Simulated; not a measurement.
# S6P2Ag2, a composed functional: a self-consistent calculation at fixed positions

Program: an electronic-structure code (development build), plane waves with its own PAW datasets. The cell is strained, with displaced atoms. It was generated, and needn't be a real material.

## Input

Lengths are in Å, energies in eV and positions fractional. Keys for the starting density, mixing and convergence are left out.

```yaml
crystal:
  lattice:
    - [5.418178, 3.261773, -0.043784]
    - [5.478305, -3.35809, 0.086305]
    - [1.535497, -3.223277, -5.276388]
  atoms:
    - { symbol: S, position: [0.180701, 0.131099, 0.048881] }
    - { symbol: S, position: [0.82148, 0.862801, 0.950686] }
    - { symbol: P, position: [0.343982, 0.937463, 0.404605] }
    - { symbol: P, position: [0.65601, 0.067418, 0.587214] }
    - { symbol: S, position: [0.283246, 0.227127, 0.500202] }
    - { symbol: S, position: [0.723705, 0.765668, 0.506013] }
    - { symbol: S, position: [0.277998, 0.658793, 0.636014] }
    - { symbol: S, position: [0.704672, 0.362803, 0.349818] }
    - { symbol: Ag, position: [0.269526, 0.738196, 0.996944] }
    - { symbol: Ag, position: [0.729412, 0.26238, 0.006734] }
kpoints:
  mp_grid: { grid: [2, 3, 2], shift: [0, 0, 0] }
magnetization:
  spin_polarized: false
scf:
  occupations: { method: methfessel_paxton, width: 0.1586 }
hamiltonian:
  pseudopotentials: { kind: paw }
  xc: { preset: r2scan0, exx: 0.37 }
basis:
  ecutwfc: 500
```

## Result

The hybrid ran on the mesh above. Its free energy and density were then corrected to a 4×4×4 mesh, by adding the change that an r2SCAN run showed between the two meshes.

- Free energy: -22159.0864 eV per cell, -2215.9086 eV per atom (its zero depends on the PAW datasets)
- Valence electrons: 84
- k-points at the start of the run: 8
- Spin: not polarised

Electrons near each atom are the smooth valence density's integral over a sphere (radii in Å: S 1.32, P 1.39, Ag 1.40). The spheres may overlap, only waves up to 11 Å⁻¹ are summed, and the values aren't ionic charges.

| Atom | Electrons |
|---|---|
| S 1 | 5.65 |
| S 2 | 5.59 |
| P 3 | 5.86 |
| P 4 | 5.82 |
| S 5 | 5.67 |
| S 6 | 5.63 |
| S 7 | 5.57 |
| S 8 | 5.57 |
| Ag 9 | 18.11 |
| Ag 10 | 18.07 |

Long-wave Fourier components of the smooth valence density, as the integral over the cell of the density times exp(-iG·r), in electrons:

| h k l | d, Å | Re | Im |
|---|---|---|---|
| 0 0 1 | 5.344 | 21.2 | -0.60 |
| 1 0 0 | 5.299 | -7.82 | -0.14 |
| 0 1 1 | 5.257 | -7.17 | 0.13 |
| 1 1 0 | 5.248 | 27.4 | -0.09 |
| 0 1 0 | 4.790 | 5.08 | 0.42 |
| 1 0 -1 | 4.596 | 2.96 | -0.29 |
| 1 1 1 | 4.377 | 24.2 | -0.78 |
| 1 1 -1 | 3.325 | 33.4 | 0.47 |
| 1 -1 -1 | 3.308 | -16.0 | -0.04 |
| 1 0 1 | 3.263 | 4.59 | 0.50 |
| 1 2 1 | 3.200 | -8.67 | -0.18 |
| 0 1 2 | 3.181 | 3.13 | 0.18 |
| 2 1 0 | 3.158 | -10.4 | -0.02 |
| 0 1 -1 | 2.875 | 4.74 | -0.40 |

This state isn't known to be the ground state.
